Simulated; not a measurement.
# Ag7S4, a composed functional: a self-consistent calculation at fixed positions

Program: an electronic-structure code (development build), plane waves with its own PAW datasets. The cell is a crystal's, with a point defect. It was generated, and needn't be a real material.

## Input

Lengths are in Å, energies in eV and positions fractional. Keys for the starting density, mixing and convergence are left out.

```yaml
crystal:
  lattice:
    - [6.851153, -0.074258, -0.02208]
    - [-0.045801, 4.224584, -0.01241]
    - [-0.02395, -0.021823, 7.365316]
  atoms:
    - { symbol: Ag, position: [0.006397, 0.215426, 0.403259] }
    - { symbol: Ag, position: [0.473792, 0.798977, 0.909292] }
    - { symbol: Ag, position: [0.519218, 0.275698, 0.576561] }
    - { symbol: Ag, position: [0.979067, 0.698004, 0.078488] }
    - { symbol: Ag, position: [0.132082, 0.434893, 0.825963] }
    - { symbol: Ag, position: [0.616228, 0.072365, 0.186102] }
    - { symbol: Ag, position: [0.849823, 0.870927, 0.670014] }
    - { symbol: S, position: [0.237202, 0.19439, 0.137745] }
    - { symbol: S, position: [0.266219, 0.829995, 0.657889] }
    - { symbol: S, position: [0.743353, 0.33315, 0.842844] }
    - { symbol: S, position: [0.793305, 0.688853, 0.34513] }
kpoints:
  mp_grid: { grid: [3, 4, 3], shift: [0.5, 0.0, 0.0] }
magnetization:
  spin_polarized: false
scf:
  occupations: { method: gaussian, width: 0.0885 }
  lower_state_search: "off"
hamiltonian:
  pseudopotentials: { kind: paw }
  xc: { exchange: r2scan, correlation: pbesol }
basis:
  ecutwfc: 500
```

## Result

- Free energy: -56920.5817 eV per cell, -5174.5983 eV per atom (its zero depends on the PAW datasets)
- Energy extrapolated to zero smearing: -56920.5688 eV per cell
- Valence electrons: 157
- k-points at the start of the run: 19
- Spin: not polarised

Electrons near each atom are the smooth valence density's integral over a sphere (radii in Å: Ag 1.40, S 1.32). The spheres may overlap, only waves up to 11 Å⁻¹ are summed, and the values aren't ionic charges.

| Atom | Electrons |
|---|---|
| Ag 1 | 18.04 |
| Ag 2 | 18.14 |
| Ag 3 | 17.95 |
| Ag 4 | 18.18 |
| Ag 5 | 18.29 |
| Ag 6 | 18.10 |
| Ag 7 | 18.13 |
| S 8 | 5.28 |
| S 9 | 5.49 |
| S 10 | 5.40 |
| S 11 | 5.52 |

Long-wave Fourier components of the smooth valence density, as its integral over the cell times exp(-iG·r), in electrons:

| h k l | d, Å | Re | Im |
|---|---|---|---|
| 0 0 1 | 7.365 | 7.22 | 14.5 |
| 1 0 0 | 6.850 | 10.2 | 13.4 |
| 1 0 -1 | 5.032 | -13.2 | -4.00 |
| 1 0 1 | 5.000 | 7.41 | -15.1 |
| 0 1 0 | 4.224 | 10.6 | -2.57 |
| 0 0 2 | 3.683 | -3.45 | -8.14 |
| 0 1 -1 | 3.674 | 5.00 | 43.0 |
| 0 1 1 | 3.655 | -19.0 | 17.0 |
| 1 -1 0 | 3.631 | -9.37 | 11.3 |
| 1 1 0 | 3.561 | -23.1 | 25.7 |
| 2 0 0 | 3.425 | 37.1 | -9.12 |
| 1 -1 1 | 3.259 | -31.6 | 13.5 |
| 1 -1 -1 | 3.254 | -15.2 | -0.92 |
| 1 0 -2 | 3.252 | -21.5 | -15.0 |

This state isn't known to be the ground state.
